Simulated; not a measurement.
# Tl2Ga2Se4, r2SCAN: a self-consistent calculation at fixed positions

Program: an electronic-structure code (development build), plane waves with its own PAW datasets. The cell is strained, with displaced atoms. It was generated, and needn't be a real material.

## Input

Lengths are in Å, energies in eV and positions fractional. Keys for the starting density, mixing and convergence are left out.

```yaml
crystal:
  lattice:
    - [0.149575, -0.103922, 6.479378]
    - [4.143136, -4.130843, 3.398751]
    - [3.86253, 3.999812, -3.211043]
  atoms:
    - { symbol: Tl, position: [0.244275, 0.002147, 0.000474] }
    - { symbol: Tl, position: [0.753347, 0.011828, 0.010874] }
    - { symbol: Ga, position: [0.747361, 0.507223, 0.494262] }
    - { symbol: Ga, position: [0.249868, 0.496303, 0.500819] }
    - { symbol: Se, position: [0.671361, 0.493364, 0.812344] }
    - { symbol: Se, position: [0.156597, 0.186086, 0.500206] }
    - { symbol: Se, position: [0.35972, 0.486696, 0.19366] }
    - { symbol: Se, position: [0.837638, 0.816649, 0.479946] }
kpoints:
  mp_grid: { grid: [4, 3, 3], shift: [0.5, 0.0, 0.5] }
magnetization:
  spin_polarized: false
scf:
  occupations: { method: fermi_dirac }
  lower_state_search: "off"
hamiltonian:
  pseudopotentials: { kind: paw }
  xc: r2scan
basis:
  ecutwfc: 500
```

## Result

- Free energy: -52415.4011 eV per cell, -6551.9251 eV per atom (its zero depends on the PAW datasets)
- Energy extrapolated to zero smearing: -52415.4010 eV per cell
- Valence electrons: 116
- k-points at the start of the run: 18
- Spin: not polarised

Electrons near each atom are the smooth valence density's integral over a sphere (radii in Å: Tl 1.40, Ga 1.40, Se 1.40). The spheres may overlap, only waves up to 11 Å⁻¹ are summed, and the values aren't ionic charges.

| Atom | Electrons |
|---|---|
| Tl 1 | 11.14 |
| Tl 2 | 11.15 |
| Ga 3 | 12.25 |
| Ga 4 | 12.18 |
| Se 5 | 15.10 |
| Se 6 | 15.11 |
| Se 7 | 15.13 |
| Se 8 | 15.10 |

Long-wave Fourier components of the smooth valence density, as its integral over the cell times exp(-iG·r), in electrons:

| h k l | d, Å | Re | Im |
|---|---|---|---|
| 0 1 0 | 5.754 | -18.8 | -2.55 |
| 0 0 1 | 5.575 | -19.6 | -3.03 |
| 1 1 0 | 5.147 | 0.12 | -0.72 |
| 1 1 -1 | 5.115 | -0.75 | -0.50 |
| 1 0 0 | 4.962 | -0.06 | 1.78 |
| 1 0 -1 | 4.922 | -0.96 | -0.51 |
| 0 1 -1 | 4.010 | 17.9 | -0.56 |
| 0 1 1 | 3.998 | 19.8 | -2.14 |
| 1 2 0 | 3.240 | -32.0 | -0.48 |
| 2 1 -1 | 3.236 | 12.3 | -3.34 |
| 1 2 -1 | 3.235 | 35.8 | -0.76 |
| 1 1 1 | 3.137 | 37.1 | -0.29 |
| 1 1 -2 | 3.115 | -32.9 | 1.14 |
| 1 -1 0 | 3.103 | 35.4 | -1.45 |

This state isn't known to be the ground state.
